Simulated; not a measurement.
# OH2, r2SCAN: a self-consistent calculation at fixed positions

Program: an electronic-structure code (development build), plane waves with its own PAW datasets. The system is an isolated atom, molecule or cluster in a periodic box.

## Input

Lengths are in Å, energies in eV and positions fractional. Keys for the starting density, mixing and convergence are left out.

```yaml
crystal:
  lattice:
    - [8.592751, 0.0, 0.0]
    - [0.0, 9.287607, 0.0]
    - [0.0, 0.0, 8.611007]
  atoms:
    - { symbol: O, position: [0.537344402, 0.505019943, 0.461674745] }
    - { symbol: H, position: [0.497379629, 0.571958155, 0.538325255] }
    - { symbol: H, position: [0.462655598, 0.428041845, 0.467713232] }
kpoints:
  mp_grid: { grid: [1, 1, 1], shift: [0.0, 0.0, 0.0] }
magnetization:
  spin_polarized: false
scf:
  occupations: { method: fermi_dirac }
  lower_state_search: "off"
hamiltonian:
  pseudopotentials: { kind: paw }
  xc: r2scan
basis:
  ecutwfc: 500
```

## Result

- Free energy: -600.3684 eV per cell, -200.1228 eV per atom (its zero depends on the PAW datasets)
- Energy extrapolated to zero smearing: -600.3684 eV per cell
- Valence electrons: 8
- k-points at the start of the run: 1
- Spin: not polarised

Electrons near each atom are the smooth valence density's integral over a sphere (radii in Å: O 0.95, H 0.66). The spheres may overlap, only waves up to 11 Å⁻¹ are summed, and the values aren't ionic charges.

| Atom | Electrons |
|---|---|
| O 1 | 5.98 |
| H 2 | 1.05 |
| H 3 | 1.07 |

Long-wave Fourier components of the smooth valence density, as its integral over the cell times exp(-iG·r), in electrons:

| h k l | d, Å | Re | Im |
|---|---|---|---|
| 0 1 0 | 9.288 | -7.56 | 0.20 |
| 0 0 1 | 8.611 | -7.40 | -1.48 |
| 1 0 0 | 8.593 | -7.42 | 1.31 |
| 0 1 1 | 6.315 | 6.97 | 1.25 |
| 0 1 -1 | 6.315 | 7.04 | -1.60 |
| 1 1 0 | 6.307 | 6.95 | -1.47 |
| 1 -1 0 | 6.307 | 7.10 | -1.07 |
| 1 0 1 | 6.082 | 7.17 | 0.16 |
| 1 0 -1 | 6.082 | 6.59 | -2.59 |
| 1 1 1 | 5.088 | -6.69 | 0.05 |
| 1 1 -1 | 5.088 | -6.19 | 2.65 |
| 1 -1 1 | 5.088 | -6.90 | -0.34 |
| 1 -1 -1 | 5.088 | -6.27 | 2.34 |
| 0 2 0 | 4.644 | 6.43 | -0.36 |

This state isn't known to be the ground state.
